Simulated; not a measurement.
# BaCGeAs, PBEsol with spin-orbit coupling: a self-consistent calculation at fixed positions

Program: an electronic-structure code (development build), plane waves with its own PAW datasets. The cell is a known structure type with other elements put in, then strained and with its atoms displaced. It was generated, and needn't be a real material.

## Input

Lengths are in Å, energies in eV and positions fractional. Keys for the starting density, mixing and convergence are left out.

```yaml
crystal:
  lattice:
    - [2.167991, 3.788598, 0.01409]
    - [-2.19364, 3.803406, -0.00973]
    - [0.028597, 0.003022, 5.238832]
  atoms:
    - { symbol: Ba, position: [0.993946, 0.992738, 0.996635] }
    - { symbol: C, position: [0.679784, 0.669724, 0.531609] }
    - { symbol: Ge, position: [0.32993, 0.329247, 0.46644] }
    - { symbol: As, position: [0.659934, 0.67851, 0.872187] }
kpoints:
  mp_grid: { grid: [5, 5, 4], shift: [0.5, 0.5, 0.5] }
magnetization:
  noncollinear: true
  spin_orbit: true
scf:
  occupations: { method: fermi_dirac, width: 0.0182 }
hamiltonian:
  pseudopotentials: { kind: paw_fr }
  xc: pbesol
basis:
  ecutwfc: 420
```

## Result

- Free energy: -15175.7243 eV per cell, -3793.9311 eV per atom (its zero depends on the PAW datasets)
- Energy extrapolated to zero smearing: -15175.7232 eV per cell
- Valence electrons: 43
- k-points at the start of the run: 50
- Spin: spinor wavefunctions, with every site's spin moment under 0.01 μB

Electrons near each atom are the smooth valence density's integral over a sphere (radii in Å: Ba 1.40, C 1.06, Ge 1.40, As 1.40). The spheres may overlap, only waves up to 11 Å⁻¹ are summed, and the values aren't ionic charges.

| Atom | Electrons |
|---|---|
| Ba 1 | 7.70 |
| C 2 | 3.56 |
| Ge 3 | 12.53 |
| As 4 | 14.85 |

Long-wave Fourier components of the smooth valence density, as its integral over the cell times exp(-iG·r), in electrons:

| h k l | d, Å | Re | Im |
|---|---|---|---|
| 0 0 1 | 5.239 | 0.68 | 7.56 |
| 1 1 0 | 3.796 | -8.71 | -2.62 |
| 0 1 0 | 3.793 | -6.66 | 3.64 |
| 1 0 0 | 3.771 | -7.72 | 3.05 |
| 0 1 -1 | 3.085 | 15.0 | 15.3 |
| 1 1 1 | 3.076 | 14.6 | -14.8 |
| 1 0 1 | 3.075 | -3.06 | 9.30 |
| 1 1 -1 | 3.072 | -2.01 | -8.90 |
| 0 1 1 | 3.059 | -2.66 | 10.5 |
| 1 0 -1 | 3.046 | 13.6 | 15.4 |
| 0 0 2 | 2.619 | 12.3 | 12.3 |
| 1 2 0 | 2.195 | 18.4 | -0.26 |
| 2 1 0 | 2.182 | 18.3 | 0.52 |
| 1 -1 0 | 2.181 | 18.3 | 0.78 |

This state isn't known to be the ground state.
